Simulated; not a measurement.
# Bi2Na6, a composed functional: a self-consistent calculation at fixed positions

Program: an electronic-structure code (development build), plane waves with its own PAW datasets. The cell is strained, with displaced atoms. It was generated, and needn't be a real material.

## Input

Lengths are in Å, energies in eV and positions fractional. Keys for the starting density, mixing and convergence are left out.

```yaml
crystal:
  lattice:
    - [5.458624, 0.061055, 0.041672]
    - [-2.676436, 4.666266, -0.004248]
    - [0.073851, 0.033944, 9.704503]
  atoms:
    - { symbol: Bi, position: [0.319144, 0.666137, 0.258004] }
    - { symbol: Bi, position: [0.659343, 0.305217, 0.730809] }
    - { symbol: Na, position: [0.992186, 0.976476, 0.241296] }
    - { symbol: Na, position: [0.990251, 0.986204, 0.725915] }
    - { symbol: Na, position: [0.303073, 0.602007, 0.609581] }
    - { symbol: Na, position: [0.683055, 0.342977, 0.083822] }
    - { symbol: Na, position: [0.299788, 0.645762, 0.922523] }
    - { symbol: Na, position: [0.739597, 0.335449, 0.4231] }
kpoints:
  mp_grid: { grid: [3, 3, 1], shift: [0, 0, 0] }
magnetization:
  spin_polarized: false
scf:
  occupations: { method: gaussian, width: 0.0152 }
hamiltonian:
  pseudopotentials: { kind: paw }
  xc: { exchange: pbe, correlation: pbe, exx: { coeff: 0.218 } }
basis:
  ecutwfc: 420
```

## Result

The hybrid ran on the mesh above. Its free energy and density were then corrected to a 4×4×2 mesh, by adding the change that a PBE run showed between the two meshes.

- Free energy: -33717.3988 eV per cell, -4214.6749 eV per atom (its zero depends on the PAW datasets)
- Valence electrons: 84
- k-points at the start of the run: 5
- Spin: not polarised

Electrons near each atom are the smooth valence density's integral over a sphere (radii in Å: Bi 1.40, Na 1.40). The spheres may overlap, only waves up to 11 Å⁻¹ are summed, and the values aren't ionic charges.

| Atom | Electrons |
|---|---|
| Bi 1 | 12.93 |
| Bi 2 | 12.95 |
| Na 3 | 8.29 |
| Na 4 | 8.28 |
| Na 5 | 8.25 |
| Na 6 | 8.21 |
| Na 7 | 8.21 |
| Na 8 | 8.27 |

Long-wave Fourier components of the smooth valence density, as its integral over the cell times exp(-iG·r), in electrons:

| h k l | d, Å | Re | Im |
|---|---|---|---|
| 0 0 1 | 9.704 | -2.47 | 0.96 |
| 0 0 2 | 4.852 | -24.1 | -6.33 |
| 1 0 0 | 4.765 | -4.34 | 0.20 |
| 0 1 0 | 4.696 | -13.5 | -1.43 |
| 1 -1 0 | 4.673 | -15.4 | 2.14 |
| 1 0 1 | 4.306 | -6.51 | -4.41 |
| 1 0 -1 | 4.249 | 2.11 | 0.01 |
| 0 1 1 | 4.238 | 8.50 | 2.46 |
| 1 -1 1 | 4.226 | 4.57 | -0.13 |
| 0 1 -1 | 4.216 | -7.61 | 3.12 |
| 1 -1 -1 | 4.195 | -3.77 | -2.21 |
| 1 0 2 | 3.428 | -6.83 | 2.63 |
| 0 1 2 | 3.386 | -16.5 | -3.64 |
| 1 -1 2 | 3.382 | -13.5 | -4.89 |

This state isn't known to be the ground state.
